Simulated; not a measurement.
# La2PdO4, r2SCAN: a self-consistent calculation at fixed positions

Program: an electronic-structure code (development build), plane waves with its own PAW datasets. The cell is strained, with displaced atoms. It was generated, and needn't be a real material.

## Input

Lengths are in Å, energies in eV and positions fractional. Keys for the starting density, mixing and convergence are left out.

```yaml
crystal:
  lattice:
    - [-0.003987, 4.034985, -0.004311]
    - [4.02916, -0.003987, -0.003675]
    - [2.018306, 2.022208, -6.263569]
  atoms:
    - { symbol: La, position: [0.359165, 0.355353, 0.293109] }
    - { symbol: La, position: [0.656555, 0.634737, 0.714504] }
    - { symbol: Pd, position: [0.979203, 0.984612, 0.995635] }
    - { symbol: O, position: [0.485437, 0.99434, 0.009861] }
    - { symbol: O, position: [0.028261, 0.514042, 0.989243] }
    - { symbol: O, position: [0.715264, 0.266816, 0.5076] }
    - { symbol: O, position: [0.237532, 0.748779, 0.503174] }
kpoints:
  mp_grid: { grid: [5, 5, 3], shift: [0.5, 0.5, 0.0] }
magnetization:
  spin_polarized: false
scf:
  occupations: { method: fermi_dirac }
  lower_state_search: "off"
hamiltonian:
  pseudopotentials: { kind: paw }
  xc: r2scan
basis:
  ecutwfc: 500
```

## Result

- Free energy: -21798.3573 eV per cell, -3114.0510 eV per atom (its zero depends on the PAW datasets)
- Energy extrapolated to zero smearing: -21798.3355 eV per cell
- Valence electrons: 64
- k-points at the start of the run: 38
- Spin: not polarised

Electrons near each atom are the smooth valence density's integral over a sphere (radii in Å: La 1.40, Pd 1.40, O 0.95). The spheres may overlap, only waves up to 11 Å⁻¹ are summed, and the values aren't ionic charges.

| Atom | Electrons |
|---|---|
| La 1 | 8.24 |
| La 2 | 8.27 |
| Pd 3 | 17.67 |
| O 4 | 5.72 |
| O 5 | 5.73 |
| O 6 | 5.73 |
| O 7 | 5.73 |

Long-wave Fourier components of the smooth valence density, as the integral over the cell of the density times exp(-iG·r), in electrons:

| h k l | d, Å | Re | Im |
|---|---|---|---|
| 0 0 1 | 6.260 | 11.7 | 0.97 |
| 1 0 1 | 3.843 | 6.65 | 2.02 |
| 1 0 0 | 3.838 | 5.83 | 0.61 |
| 0 1 1 | 3.837 | 7.41 | 1.52 |
| 0 1 0 | 3.833 | 5.59 | 1.76 |
| 0 0 2 | 3.130 | 22.8 | 0.42 |
| 1 0 2 | 2.904 | 17.5 | 1.34 |
| 0 1 2 | 2.901 | 17.4 | 1.05 |
| 1 0 -1 | 2.898 | 18.8 | -0.63 |
| 0 1 -1 | 2.896 | 18.4 | 2.26 |
| 1 -1 0 | 2.854 | 1.16 | -1.79 |
| 1 1 1 | 2.848 | 0.65 | 2.53 |
| 1 -1 1 | 2.597 | 9.08 | 2.24 |
| 1 -1 -1 | 2.596 | 8.36 | 2.22 |

This state isn't known to be the ground state.
